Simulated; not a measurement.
# SrZn, r2SCAN: a self-consistent calculation at fixed positions

Program: an electronic-structure code (development build), plane waves with its own PAW datasets. The cell is a slab in vacuum. It was generated, and needn't be a real material.

## Input

Lengths are in Å, energies in eV and positions fractional. Keys for the starting density, mixing and convergence are left out.

```yaml
crystal:
  lattice:
    - [3.659541, 0.0, 0.0]
    - [-0.143582, -5.465048, 0.0]
    - [0.0, 0.0, 11.44877]
  atoms:
    - { symbol: Sr, position: [0.496556, 0.224129, 0.116056] }
    - { symbol: Zn, position: [0.96154, 0.758836, 0.119465] }
kpoints:
  mp_grid: { grid: [5, 4, 1], shift: [0.0, 0.5, 0.0] }
magnetization:
  spin_polarized: false
scf:
  occupations: { method: fermi_dirac }
  lower_state_search: "off"
hamiltonian:
  pseudopotentials: { kind: paw }
  xc: r2scan
basis:
  ecutwfc: 500
```

## Result

- Free energy: -6879.2661 eV per cell, -3439.6330 eV per atom (its zero depends on the PAW datasets)
- Energy extrapolated to zero smearing: -6879.2030 eV per cell
- Valence electrons: 22
- k-points at the start of the run: 10
- Spin: not polarised

Electrons near each atom are the smooth valence density's integral over a sphere (radii in Å: Sr 1.40, Zn 1.40). The spheres may overlap, only waves up to 11 Å⁻¹ are summed, and the values aren't ionic charges.

| Atom | Electrons |
|---|---|
| Sr 1 | 8.01 |
| Zn 2 | 11.01 |

Long-wave Fourier components of the smooth valence density, as its integral over the cell times exp(-iG·r), in electrons:

| h k l | d, Å | Re | Im |
|---|---|---|---|
| 0 0 1 | 11.449 | 15.5 | -14.1 |
| 0 0 2 | 5.724 | 1.61 | -18.4 |
| 0 1 0 | 5.465 | 1.79 | 3.52 |
| 0 1 1 | 4.932 | 3.79 | 1.33 |
| 0 1 -1 | 4.932 | -1.24 | 3.64 |
| 0 1 2 | 3.953 | 3.74 | -1.54 |
| 0 1 -2 | 3.953 | -3.45 | 1.53 |
| 0 0 3 | 3.816 | -9.53 | -12.4 |
| 1 0 0 | 3.658 | 3.58 | 2.11 |
| 1 0 1 | 3.485 | 3.95 | -1.01 |
| 1 0 -1 | 3.485 | 1.13 | 4.03 |
| 0 1 3 | 3.129 | 1.89 | -3.62 |
| 0 1 -3 | 3.129 | -3.46 | -1.53 |
| 1 0 2 | 3.083 | 2.00 | -3.47 |

This state isn't known to be the ground state.
